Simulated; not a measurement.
# CoOEr3, PBE +U: a self-consistent calculation at fixed positions

Program: an electronic-structure code (development build), plane waves with its own PAW datasets. The cell is a known structure type with other elements put in, at an estimated volume. It was generated, and needn't be a real material.

## Input

Lengths are in Å, energies in eV and positions fractional. Keys for the starting density, mixing and convergence are left out.

```yaml
crystal:
  lattice:
    - [4.610084, 0.0, 0.0]
    - [0.0, 4.610084, 0.0]
    - [0.0, 0.0, 4.610084]
  atoms:
    - { symbol: Co, position: [0.0, 0.0, 0.0], spin: 3.0 }
    - { symbol: O, position: [0.5, 0.5, 0.5] }
    - { symbol: Er, position: [0.0, 0.5, 0.5], spin: 3.0 }
    - { symbol: Er, position: [0.5, 0.0, 0.5], spin: 3.0 }
    - { symbol: Er, position: [0.5, 0.5, 0.0], spin: 3.0 }
kpoints:
  mp_grid: { grid: [4, 4, 4], shift: [0.0, 0.0, 0.0] }
magnetization:
  spin_polarized: true
  magnetic_field: -82.57
scf:
  occupations: { method: fermi_dirac, width: 0.0606 }
hamiltonian:
  pseudopotentials: { kind: paw }
  xc: pbe
  hubbard:
    projectors: all-electron-ortho-atomic
    sites:
      - { species: Co, l: d, u_eff: 5.07 }
      - { species: Er, l: f, u_eff: 6.23 }
basis:
  ecutwfc: 420
```

## Result

- Free energy: -41953.6370 eV per cell, -8390.7274 eV per atom (its zero depends on the PAW datasets)
- Energy extrapolated to zero smearing: -41953.6215 eV per cell
- Valence electrons: 89
- k-points at the start of the run: 36 (the crystal's symmetry wasn't imposed)
- Spin: collinear
- Total spin moment of the cell: about -10.8 μB

Electrons near each atom are the smooth valence density's integral over a sphere (radii in Å: Co 1.39, O 0.95, Er 1.40). The spheres may overlap, only waves up to 11 Å⁻¹ are summed, and the values aren't ionic charges. The spin moments are the program's own, from other spheres that don't overlap.

| Atom | Electrons | Spin moment, μB |
|---|---|---|
| Co 1 | 16.18 | -2.02 |
| O 2 | 5.76 | 0.02 |
| Er 3 | 19.97 | -2.95 |
| Er 4 | 19.97 | -2.95 |
| Er 5 | 19.97 | -2.95 |

Long-wave Fourier components of the smooth valence density, as its integral over the cell times exp(-iG·r), in electrons:

| h k l | d, Å | Re | Im |
|---|---|---|---|
| 0 0 1 | 4.610 | -8.17 | 0.00 |
| 0 1 0 | 4.610 | -8.17 | 0.00 |
| 1 0 0 | 4.610 | -8.17 | 0.00 |
| 0 1 1 | 3.260 | 2.60 | 0.00 |
| 0 1 -1 | 3.260 | 2.59 | 0.00 |
| 1 0 1 | 3.260 | 2.60 | 0.00 |
| 1 0 -1 | 3.260 | 2.59 | 0.00 |
| 1 1 0 | 3.260 | 2.59 | 0.00 |
| 1 -1 0 | 3.260 | 2.60 | 0.00 |
| 1 1 1 | 2.662 | 47.1 | 0.00 |
| 1 1 -1 | 2.662 | 47.1 | 0.00 |
| 1 -1 1 | 2.662 | 47.1 | 0.00 |
| 1 -1 -1 | 2.662 | 47.1 | 0.00 |
| 0 0 2 | 2.305 | 49.3 | 0.00 |

A later search on this cell and these settings reached a lower state, so the state above isn't the ground state. An open f shell has many self-consistent states, and a run often ends in a higher one.
